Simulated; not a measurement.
# Ba2Zr4Se4, a composed functional: a self-consistent calculation at fixed positions

Program: an electronic-structure code (development build), plane waves with its own PAW datasets. The cell is a known structure type with other elements put in, at an estimated volume. It was generated, and needn't be a real material.

## Input

Lengths are in Å, energies in eV and positions fractional. Keys for the starting density, mixing and convergence are left out.

```yaml
crystal:
  lattice:
    - [0.0, 6.594861, 0.0]
    - [6.594861, 0.0, 0.0]
    - [3.297431, 3.297431, -6.598866]
  atoms:
    - { symbol: Ba, position: [0.375, 0.625, 0.75] }
    - { symbol: Ba, position: [0.625, 0.375, 0.25] }
    - { symbol: Zr, position: [0.0, 0.5, 0.5] }
    - { symbol: Zr, position: [0.5, 0.0, 0.0] }
    - { symbol: Zr, position: [0.0, 0.0, 0.5] }
    - { symbol: Zr, position: [0.0, 0.0, 0.0] }
    - { symbol: Se, position: [0.1303, 0.3803, 0.2394] }
    - { symbol: Se, position: [0.3803, 0.1303, 0.7394] }
    - { symbol: Se, position: [0.8697, 0.6197, 0.7606] }
    - { symbol: Se, position: [0.6197, 0.8697, 0.2606] }
kpoints:
  mp_grid: { grid: [2, 2, 2], shift: [0, 0, 0] }
magnetization:
  spin_polarized: false
scf:
  occupations: { method: fermi_dirac }
hamiltonian:
  pseudopotentials: { kind: paw }
  xc:
    exchange: pbe
    correlation: pbe
    exx: { coeff: 0.169, omega: 0.273 }
basis:
  ecutwfc: 420
```

## Result

The hybrid ran on the mesh above. Its free energy and density were then corrected to a 3×3×3 mesh, by adding the change that a PBE run showed between the two meshes.

- Free energy: -50529.6319 eV per cell, -5052.9632 eV per atom (its zero depends on the PAW datasets)
- Valence electrons: 132
- k-points at the start of the run: 4
- Spin: not polarised

Electrons near each atom are the smooth valence density's integral over a sphere (radii in Å: Ba 1.40, Zr 1.40, Se 1.40). The spheres may overlap, only waves up to 11 Å⁻¹ are summed, and the values aren't ionic charges.

| Atom | Electrons |
|---|---|
| Ba 1 | 7.39 |
| Ba 2 | 7.39 |
| Zr 3 | 10.15 |
| Zr 4 | 10.15 |
| Zr 5 | 10.15 |
| Zr 6 | 10.15 |
| Se 7 | 15.43 |
| Se 8 | 15.43 |
| Se 9 | 15.43 |
| Se 10 | 15.43 |

Long-wave Fourier components of the smooth valence density, as its integral over the cell times exp(-iG·r), in electrons:

| h k l | d, Å | Re | Im |
|---|---|---|---|
| 0 1 0 | 5.899 | 7.89 | 0.00 |
| 0 1 1 | 5.899 | 7.89 | 0.00 |
| 1 0 0 | 5.899 | 7.89 | 0.00 |
| 1 0 1 | 5.899 | -7.89 | 0.00 |
| 1 1 0 | 3.808 | -39.9 | 0.00 |
| 1 1 2 | 3.808 | 39.9 | 0.00 |
| 1 -1 1 | 3.808 | 39.9 | 0.00 |
| 1 -1 -1 | 3.808 | -39.9 | 0.00 |
| 0 1 -1 | 3.660 | 17.6 | 0.00 |
| 1 0 -1 | 3.660 | -17.6 | 0.00 |
| 0 1 2 | 3.660 | 17.6 | 0.00 |
| 1 0 2 | 3.660 | 17.6 | 0.00 |
| 0 0 2 | 3.299 | -28.0 | 0.00 |
| 0 2 1 | 3.297 | 54.7 | 0.00 |

This state isn't known to be the ground state.
